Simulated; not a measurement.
# Cd2Rh4O8, a composed functional: a self-consistent calculation at fixed positions

Program: an electronic-structure code (development build), plane waves with its own PAW datasets. The cell is strained, with displaced atoms. It was generated, and needn't be a real material.

## Input

Lengths are in Å, energies in eV and positions fractional. Keys for the starting density, mixing and convergence are left out.

```yaml
crystal:
  lattice:
    - [0.051135, 4.402032, 4.419842]
    - [4.475825, 0.026139, 4.444838]
    - [4.463882, 4.415086, 0.038082]
  atoms:
    - { symbol: Cd, position: [0.012662, 0.984968, 0.005073] }
    - { symbol: Cd, position: [0.237048, 0.262094, 0.205858] }
    - { symbol: Rh, position: [0.636683, 0.614313, 0.606719] }
    - { symbol: Rh, position: [0.113328, 0.606978, 0.621586] }
    - { symbol: Rh, position: [0.653671, 0.598428, 0.132633] }
    - { symbol: Rh, position: [0.635473, 0.120899, 0.629594] }
    - { symbol: O, position: [0.380507, 0.413402, 0.372232] }
    - { symbol: O, position: [0.435396, 0.83537, 0.856242] }
    - { symbol: O, position: [0.419231, 0.384971, 0.817071] }
    - { symbol: O, position: [0.84327, 0.44921, 0.862578] }
    - { symbol: O, position: [0.835589, 0.407977, 0.372239] }
    - { symbol: O, position: [0.871724, 0.858796, 0.861485] }
    - { symbol: O, position: [0.382217, 0.838201, 0.371401] }
    - { symbol: O, position: [0.842898, 0.885818, 0.436212] }
kpoints:
  mp_grid: { grid: [4, 4, 4], shift: [0.0, 0.5, 0.5] }
magnetization:
  spin_polarized: false
scf:
  occupations: { method: cold, width: 0.0928 }
  lower_state_search: "off"
hamiltonian:
  pseudopotentials: { kind: paw }
  xc: { exchange: r2scan, correlation: pbesol }
basis:
  ecutwfc: 500
```

## Result

- Free energy: -46798.5592 eV per cell, -3342.7542 eV per atom (its zero depends on the PAW datasets)
- Energy extrapolated to zero smearing: -46798.5592 eV per cell
- Valence electrons: 156
- k-points at the start of the run: 32
- Spin: not polarised

Electrons near each atom are the smooth valence density's integral over a sphere (radii in Å: Cd 1.40, Rh 1.40, O 0.95). The spheres may overlap, only waves up to 11 Å⁻¹ are summed, and the values aren't ionic charges.

| Atom | Electrons |
|---|---|
| Cd 1 | 18.74 |
| Cd 2 | 18.93 |
| Rh 3 | 16.52 |
| Rh 4 | 16.52 |
| Rh 5 | 16.84 |
| Rh 6 | 16.49 |
| O 7 | 5.68 |
| O 8 | 5.67 |
| O 9 | 5.79 |
| O 10 | 5.81 |
| O 11 | 5.85 |
| O 12 | 5.70 |
| O 13 | 5.66 |
| O 14 | 5.76 |

Long-wave Fourier components of the smooth valence density, as its integral over the cell times exp(-iG·r), in electrons:

| h k l | d, Å | Re | Im |
|---|---|---|---|
| 1 1 1 | 5.145 | -12.6 | -7.91 |
| 0 1 0 | 5.105 | -12.5 | 7.29 |
| 0 0 1 | 5.087 | -3.53 | 5.13 |
| 1 0 0 | 5.067 | -2.83 | 10.8 |
| 0 1 1 | 4.444 | 0.84 | -1.34 |
| 1 1 0 | 4.413 | -1.22 | -0.33 |
| 1 0 1 | 4.395 | -0.31 | -7.52 |
| 1 2 1 | 3.154 | 28.6 | 7.51 |
| 1 1 2 | 3.139 | 26.8 | 9.00 |
| 2 1 1 | 3.119 | 27.2 | -3.88 |
| 1 -1 0 | 3.111 | 28.4 | -4.11 |
| 0 1 -1 | 3.110 | 27.8 | -5.09 |
| 1 0 -1 | 3.109 | 29.3 | -3.83 |
| 1 2 2 | 2.693 | 27.5 | -19.7 |

This state isn't known to be the ground state.
